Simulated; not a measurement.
# Tb2, a composed functional: a self-consistent calculation at fixed positions

Program: an electronic-structure code (development build), plane waves with its own PAW datasets. The cell is a known structure type with other elements put in, then strained and with its atoms displaced. It was generated, and needn't be a real material.

## Input

Lengths are in Å, energies in eV and positions fractional. Keys for the starting density, mixing and convergence are left out.

```yaml
crystal:
  lattice:
    - [3.298358, -0.000208, -0.023794]
    - [-1.649359, 2.880954, 0.050692]
    - [-0.038046, 0.071629, 5.397269]
  atoms:
    - { symbol: Tb, position: [0.223557, 0.55726, 0.258051], spin: -6.0 }
    - { symbol: Tb, position: [0.603463, 0.254596, 0.75182], spin: 6.0 }
kpoints:
  mp_grid: { grid: [6, 6, 4], shift: [0.5, 0.0, 0.5] }
magnetization:
  spin_polarized: true
scf:
  occupations: { method: fermi_dirac }
hamiltonian:
  pseudopotentials: { kind: paw }
  xc:
    exchange: { pbe: { weight: 1.0, kappa: 0.922, mu: 0.2054 } }
    correlation: { pbe: { weight: 1.0, beta: 0.0486 } }
basis:
  ecutwfc: 420
```

## Result

- Free energy: -19879.6905 eV per cell, -9939.8452 eV per atom (its zero depends on the PAW datasets)
- Energy extrapolated to zero smearing: -19879.5300 eV per cell
- Valence electrons: 38
- k-points at the start of the run: 72
- Spin: collinear
- Total spin moment of the cell: about 0.0 μB

Electrons near each atom are the smooth valence density's integral over a sphere (radii in Å: Tb 1.40). The spheres may overlap, only waves up to 11 Å⁻¹ are summed, and the values aren't ionic charges. The spin moments are the program's own, from other spheres that don't overlap.

| Atom | Electrons | Spin moment, μB |
|---|---|---|
| Tb 1 | 16.97 | -5.98 |
| Tb 2 | 16.97 | 5.98 |

Long-wave Fourier components of the smooth valence density, as its integral over the cell times exp(-iG·r), in electrons:

| h k l | d, Å | Re | Im |
|---|---|---|---|
| 0 0 1 | 5.395 | -0.63 | 0.02 |
| 0 1 0 | 2.880 | -10.7 | -7.20 |
| 1 0 0 | 2.862 | -6.98 | -4.21 |
| 1 -1 0 | 2.862 | -12.0 | 0.57 |
| 0 0 2 | 2.698 | -21.0 | 1.30 |
| 0 1 1 | 2.569 | 14.1 | 8.82 |
| 1 -1 -1 | 2.556 | -16.6 | 0.28 |
| 1 0 1 | 2.530 | -15.9 | -8.97 |
| 1 0 -1 | 2.528 | 15.6 | 10.1 |
| 0 1 -1 | 2.513 | -12.9 | -9.22 |
| 1 -1 1 | 2.502 | 16.6 | -1.31 |
| 0 1 2 | 1.996 | 7.26 | 4.24 |
| 1 -1 -2 | 1.989 | 8.74 | 0.13 |
| 1 0 2 | 1.964 | 5.36 | 2.80 |

This state isn't known to be the ground state. An open f shell has many self-consistent states, and a run often ends in a higher one.
